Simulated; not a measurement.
# BBr4, revPBE0: a self-consistent calculation at fixed positions

Program: an electronic-structure code (development build), plane waves with its own PAW datasets. The system is an isolated atom, molecule or cluster in a periodic box.

## Input

Lengths are in Å, energies in eV and positions fractional. Keys for the starting density, mixing and convergence are left out.

```yaml
crystal:
  lattice:
    - [10.072782, 0.0, 0.0]
    - [0.0, 10.184535, 0.0]
    - [0.0, 0.0, 9.98941]
  atoms:
    - { symbol: B, position: [0.471590675, 0.527672205, 0.477290863] }
    - { symbol: Br, position: [0.379906933, 0.651769781, 0.355032259] }
    - { symbol: Br, position: [0.64790633, 0.579940737, 0.539479496] }
    - { symbol: Br, position: [0.475580689, 0.348230219, 0.396466632] }
    - { symbol: Br, position: [0.35209367, 0.504961682, 0.644967741] }
kpoints:
  mp_grid: { grid: [1, 1, 1], shift: [0, 0, 0] }
magnetization:
  spin_polarized: false
scf:
  occupations: { method: fermi_dirac }
hamiltonian:
  pseudopotentials: { kind: paw }
  xc: revpbe0
basis:
  ecutwfc: 420
```

## Result

- Free energy: -11310.7165 eV per cell, -2262.1433 eV per atom (its zero depends on the PAW datasets)
- Valence electrons: 31
- k-points at the start of the run: 1
- Spin: not polarised

Electrons near each atom are the smooth valence density's integral over a sphere (radii in Å: B 1.15, Br 1.40). The spheres may overlap, only waves up to 11 Å⁻¹ are summed, and the values aren't ionic charges.

| Atom | Electrons |
|---|---|
| B 1 | 3.05 |
| Br 2 | 6.13 |
| Br 3 | 6.15 |
| Br 4 | 6.09 |
| Br 5 | 6.03 |

Long-wave Fourier components of the smooth valence density, as its integral over the cell times exp(-iG·r), in electrons:

| h k l | d, Å | Re | Im |
|---|---|---|---|
| 0 1 0 | 10.184 | -22.3 | 3.81 |
| 1 0 0 | 10.073 | -21.5 | -5.86 |
| 0 0 1 | 9.989 | -22.0 | -2.72 |
| 1 1 0 | 7.162 | 15.6 | 2.88 |
| 1 -1 0 | 7.162 | 14.5 | 4.95 |
| 0 1 1 | 7.132 | 16.1 | -3.23 |
| 0 1 -1 | 7.132 | 15.9 | -1.68 |
| 1 0 1 | 7.093 | 14.1 | 5.58 |
| 1 0 -1 | 7.093 | 16.6 | -1.64 |
| 1 1 1 | 5.820 | -10.3 | -3.74 |
| 1 1 -1 | 5.820 | -10.4 | 2.54 |
| 1 -1 1 | 5.820 | -12.3 | 0.07 |
| 1 -1 -1 | 5.820 | -10.6 | -3.23 |
| 0 2 0 | 5.092 | 6.44 | -5.31 |

This state isn't known to be the ground state.
